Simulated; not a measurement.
# O8InMo2Cs, r2SCAN: a self-consistent calculation at fixed positions

Program: an electronic-structure code (development build), plane waves with its own PAW datasets. The cell is a known structure type with other elements put in, at an estimated volume. It was generated, and needn't be a real material.

## Input

Lengths are in Å, energies in eV and positions fractional. Keys for the starting density, mixing and convergence are left out.

```yaml
crystal:
  lattice:
    - [5.848875, 0.0, 0.0]
    - [-2.924438, 5.065276, 0.0]
    - [0.0, 0.0, 7.609547]
  atoms:
    - { symbol: O, position: [0.3333, 0.6667, 0.5] }
    - { symbol: O, position: [0.6667, 0.3333, 0.5] }
    - { symbol: In, position: [0.0, 0.0, 0.0] }
    - { symbol: Mo, position: [0.3333, 0.6667, 0.244] }
    - { symbol: Mo, position: [0.6667, 0.3333, 0.756] }
    - { symbol: O, position: [0.16, 0.84, 0.19] }
    - { symbol: O, position: [0.16, 0.32, 0.19] }
    - { symbol: O, position: [0.68, 0.84, 0.19] }
    - { symbol: O, position: [0.84, 0.16, 0.81] }
    - { symbol: O, position: [0.32, 0.16, 0.81] }
    - { symbol: O, position: [0.84, 0.68, 0.81] }
    - { symbol: Cs, position: [0.0, 0.0, 0.5] }
kpoints:
  mp_grid: { grid: [4, 4, 3], shift: [0.0, 0.0, 0.5] }
magnetization:
  spin_polarized: false
scf:
  occupations: { method: fermi_dirac, width: 0.0118 }
  lower_state_search: "off"
hamiltonian:
  pseudopotentials: { kind: paw }
  xc: r2scan
basis:
  ecutwfc: 500
```

## Result

- Free energy: -25783.9271 eV per cell, -2148.6606 eV per atom (its zero depends on the PAW datasets)
- Energy extrapolated to zero smearing: -25783.9271 eV per cell
- Valence electrons: 98
- k-points at the start of the run: 17
- Spin: not polarised

Electrons near each atom are the smooth valence density's integral over a sphere (radii in Å: O 0.95, In 1.40, Mo 1.40, Cs 1.40). The spheres may overlap, only waves up to 11 Å⁻¹ are summed, and the values aren't ionic charges.

| Atom | Electrons |
|---|---|
| O 1 | 5.50 |
| O 2 | 5.50 |
| In 3 | 11.43 |
| Mo 4 | 13.68 |
| Mo 5 | 13.68 |
| O 6 | 5.75 |
| O 7 | 5.75 |
| O 8 | 5.75 |
| O 9 | 5.75 |
| O 10 | 5.75 |
| O 11 | 5.75 |
| Cs 12 | 6.75 |

Long-wave Fourier components of the smooth valence density, as its integral over the cell times exp(-iG·r), in electrons:

| h k l | d, Å | Re | Im |
|---|---|---|---|
| 0 0 1 | 7.609 | 6.00 | 0.00 |
| 0 1 0 | 5.065 | 6.99 | 0.00 |
| 1 0 0 | 5.065 | 6.99 | 0.00 |
| 1 -1 0 | 5.065 | 6.97 | 0.00 |
| 0 1 1 | 4.216 | 36.1 | 0.00 |
| 0 1 -1 | 4.216 | -12.7 | 0.00 |
| 1 0 1 | 4.216 | -12.7 | 0.00 |
| 1 0 -1 | 4.216 | 36.1 | 0.00 |
| 1 -1 1 | 4.216 | 36.1 | 0.00 |
| 1 -1 -1 | 4.216 | -12.7 | 0.00 |
| 0 0 2 | 3.805 | -16.9 | 0.00 |
| 0 1 2 | 3.042 | 15.3 | 0.00 |
| 0 1 -2 | 3.042 | 3.58 | 0.00 |
| 1 0 2 | 3.042 | 3.58 | 0.00 |

This state isn't known to be the ground state.
